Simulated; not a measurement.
# NOs2In, a composed functional: a self-consistent calculation at fixed positions

Program: an electronic-structure code (development build), plane waves with its own PAW datasets. The cell is a known structure type with other elements put in, then strained and with its atoms displaced. It was generated, and needn't be a real material.

## Input

Lengths are in Å, energies in eV and positions fractional. Keys for the starting density, mixing and convergence are left out.

```yaml
crystal:
  lattice:
    - [-0.001273, 2.991138, 3.000187]
    - [3.000356, 0.000156, 2.998759]
    - [2.994954, 2.984306, 0.005558]
  atoms:
    - { symbol: "N", position: [0.558729, 0.521363, 0.403529] }
    - { symbol: Os, position: [0.30888, 0.219575, 0.16628] }
    - { symbol: Os, position: [0.79917, 0.692554, 0.777813] }
    - { symbol: In, position: [0.013327, 0.009094, 0.924148] }
kpoints:
  mp_grid: { grid: [3, 3, 3], shift: [0, 0, 0] }
magnetization:
  spin_polarized: false
scf:
  occupations: { method: cold, width: 0.1404 }
hamiltonian:
  pseudopotentials: { kind: paw }
  xc: { exchange: pbesol, correlation: pbesol, exx: { coeff: 0.379 } }
basis:
  ecutwfc: 420
```

## Result

The hybrid ran on the mesh above. Its free energy and density were then corrected to a 5×5×5 mesh, by adding the change that a PBEsol run showed between the two meshes.

- Free energy: -28543.6189 eV per cell, -7135.9047 eV per atom (its zero depends on the PAW datasets)
- Valence electrons: 50
- k-points at the start of the run: 14
- Spin: not polarised

Electrons near each atom are the smooth valence density's integral over a sphere (radii in Å: N 1.02, Os 1.40, In 1.40). The spheres may overlap, only waves up to 11 Å⁻¹ are summed, and the values aren't ionic charges.

| Atom | Electrons |
|---|---|
| N 1 | 4.46 |
| Os 2 | 14.96 |
| Os 3 | 15.12 |
| In 4 | 12.46 |

Long-wave Fourier components of the smooth valence density, as its integral over the cell times exp(-iG·r), in electrons:

| h k l | d, Å | Re | Im |
|---|---|---|---|
| 1 0 0 | 3.461 | 4.48 | 0.81 |
| 1 1 1 | 3.459 | -0.43 | 1.89 |
| 0 1 0 | 3.459 | 3.21 | -0.56 |
| 0 0 1 | 3.451 | 11.6 | 3.17 |
| 0 1 1 | 2.998 | -5.95 | -3.07 |
| 1 1 0 | 2.997 | -7.57 | -1.51 |
| 1 0 1 | 2.988 | -6.76 | 6.51 |
| 1 2 1 | 2.121 | 17.3 | 5.59 |
| 1 -1 0 | 2.119 | 16.4 | -7.16 |
| 2 1 1 | 2.118 | 17.7 | -1.74 |
| 1 0 -1 | 2.118 | 14.8 | -9.58 |
| 1 1 2 | 2.114 | 14.1 | 7.62 |
| 0 1 -1 | 2.113 | 16.2 | -2.88 |
| 0 2 1 | 1.809 | 1.13 | 0.01 |

This state isn't known to be the ground state.
